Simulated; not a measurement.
# TlBiGe2Br4O2, a composed functional: a self-consistent calculation at fixed positions

Program: an electronic-structure code (development build), plane waves with its own PAW datasets. The cell is a stack of two films. It was generated, and needn't be a real material.

## Input

Lengths are in Å, energies in eV and positions fractional. Keys for the starting density, mixing and convergence are left out.

```yaml
crystal:
  lattice:
    - [7.633071, 0.102817, -0.027036]
    - [-0.054289, -4.096253, 0.001842]
    - [-0.028793, -0.003714, 8.253361]
  atoms:
    - { symbol: Tl, position: [0.872771, 0.435888, 0.103812] }
    - { symbol: Bi, position: [0.373643, 0.916791, 0.102943] }
    - { symbol: Ge, position: [0.073715, 0.915665, 0.324558] }
    - { symbol: Ge, position: [0.50147, 0.445283, 0.280051] }
    - { symbol: Br, position: [0.711311, 0.893324, 0.570872] }
    - { symbol: Br, position: [0.359424, 0.372963, 0.809388] }
    - { symbol: Br, position: [0.139308, 0.849627, 0.568273] }
    - { symbol: Br, position: [0.921704, 0.323097, 0.799289] }
    - { symbol: O, position: [0.549584, 0.373458, 0.574275] }
    - { symbol: O, position: [0.537582, 0.807737, 0.816368] }
kpoints:
  mp_grid: { grid: [3, 5, 2], shift: [0.0, 0.5, 0.5] }
magnetization:
  spin_polarized: false
scf:
  occupations: { method: fermi_dirac }
  lower_state_search: "off"
hamiltonian:
  pseudopotentials: { kind: paw }
  xc: { exchange: rpbe, correlation: pbe }
basis:
  ecutwfc: 420
```

## Result

- Free energy: -44758.7288 eV per cell, -4475.8729 eV per atom (its zero depends on the PAW datasets)
- Energy extrapolated to zero smearing: -44758.6117 eV per cell
- Valence electrons: 96
- k-points at the start of the run: 15
- Spin: not polarised

Electrons near each atom are the smooth valence density's integral over a sphere (radii in Å: Tl 1.40, Bi 1.40, Ge 1.40, Br 1.40, O 0.95). The spheres may overlap, only waves up to 11 Å⁻¹ are summed, and the values aren't ionic charges.

| Atom | Electrons |
|---|---|
| Tl 1 | 11.24 |
| Bi 2 | 12.82 |
| Ge 3 | 12.98 |
| Ge 4 | 12.64 |
| Br 5 | 5.81 |
| Br 6 | 5.89 |
| Br 7 | 6.28 |
| Br 8 | 6.07 |
| O 9 | 5.30 |
| O 10 | 5.31 |

Long-wave Fourier components of the smooth valence density, as its integral over the cell times exp(-iG·r), in electrons:

| h k l | d, Å | Re | Im |
|---|---|---|---|
| 0 0 1 | 8.253 | 1.83 | -14.9 |
| 1 0 0 | 7.631 | -9.80 | -4.30 |
| 1 0 -1 | 5.623 | 3.68 | 0.93 |
| 1 0 1 | 5.583 | -9.28 | -3.14 |
| 0 0 2 | 4.127 | -13.5 | -6.88 |
| 0 1 0 | 4.095 | -1.02 | 3.82 |
| 2 0 0 | 3.815 | 22.6 | 5.83 |
| 0 1 1 | 3.670 | -1.24 | -3.19 |
| 0 1 -1 | 3.667 | -7.38 | -2.06 |
| 1 -1 0 | 3.649 | 1.80 | -15.5 |
| 1 0 -2 | 3.640 | -0.43 | -0.55 |
| 1 0 2 | 3.619 | 8.95 | 7.43 |
| 1 1 0 | 3.569 | 17.0 | -11.7 |
| 2 0 -1 | 3.473 | -5.01 | 35.9 |

This state isn't known to be the ground state.
